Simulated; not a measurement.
# InHg2Tb, PBE0: a self-consistent calculation at fixed positions

Program: an electronic-structure code (development build), plane waves with its own PAW datasets. The cell is a known structure type with other elements put in, then strained and with its atoms displaced. It was generated, and needn't be a real material.

## Input

Lengths are in Å, energies in eV and positions fractional. Keys for the starting density, mixing and convergence are left out.

```yaml
crystal:
  lattice:
    - [-0.019183, 3.514184, 3.503873]
    - [3.503796, -0.044101, 3.528791]
    - [3.500908, 3.536214, -0.041213]
  atoms:
    - { symbol: In, position: [0.016578, 0.975391, 0.017541] }
    - { symbol: Hg, position: [0.281, 0.244681, 0.232075] }
    - { symbol: Hg, position: [0.759739, 0.741397, 0.773858] }
    - { symbol: Tb, position: [0.483585, 0.529271, 0.465002], spin: 6.0 }
kpoints:
  mp_grid: { grid: [5, 5, 5], shift: [0, 0, 0] }
magnetization:
  spin_polarized: true
scf:
  occupations: { method: gaussian, width: 0.1669 }
hamiltonian:
  pseudopotentials: { kind: paw }
  xc: pbe0
basis:
  ecutwfc: 420
```

## Result

- Free energy: -43173.6325 eV per cell, -10793.4081 eV per atom (its zero depends on the PAW datasets)
- Energy extrapolated to zero smearing: -43173.6324 eV per cell
- Valence electrons: 72
- k-points at the start of the run: 63
- Spin: collinear
- Total spin moment of the cell: about 6.0 μB

Electrons near each atom are the smooth valence density's integral over a sphere (radii in Å: In 1.40, Hg 1.40, Tb 1.40). The spheres may overlap, only waves up to 11 Å⁻¹ are summed, and the values aren't ionic charges. The spin moments are the program's own, from other spheres that don't overlap.

| Atom | Electrons | Spin moment, μB |
|---|---|---|
| In 1 | 11.48 | -0.02 |
| Hg 2 | 18.77 | -0.02 |
| Hg 3 | 18.77 | -0.01 |
| Tb 4 | 16.74 | 6.04 |

Long-wave Fourier components of the smooth valence density, as its integral over the cell times exp(-iG·r), in electrons:

| h k l | d, Å | Re | Im |
|---|---|---|---|
| 0 1 0 | 4.106 | -4.71 | 4.03 |
| 0 0 1 | 4.101 | -0.23 | -4.19 |
| 1 0 0 | 4.068 | -6.48 | -2.18 |
| 1 1 1 | 4.038 | -5.98 | -2.34 |
| 1 0 1 | 3.547 | -7.34 | 6.43 |
| 1 1 0 | 3.536 | -6.69 | 1.76 |
| 0 1 1 | 3.512 | -6.61 | 0.14 |
| 0 1 -1 | 2.528 | 36.1 | -0.87 |
| 1 -1 0 | 2.503 | 36.0 | -2.43 |
| 1 0 -1 | 2.498 | 36.3 | -3.33 |
| 1 1 2 | 2.488 | 35.5 | -0.15 |
| 1 2 1 | 2.486 | 36.6 | -1.07 |
| 2 1 1 | 2.481 | 35.7 | -3.45 |
| 1 -1 1 | 2.150 | -1.14 | -6.19 |

This state isn't known to be the ground state. A hybrid can settle in a wrong state on a partly filled d or f shell, so these values are doubtful.
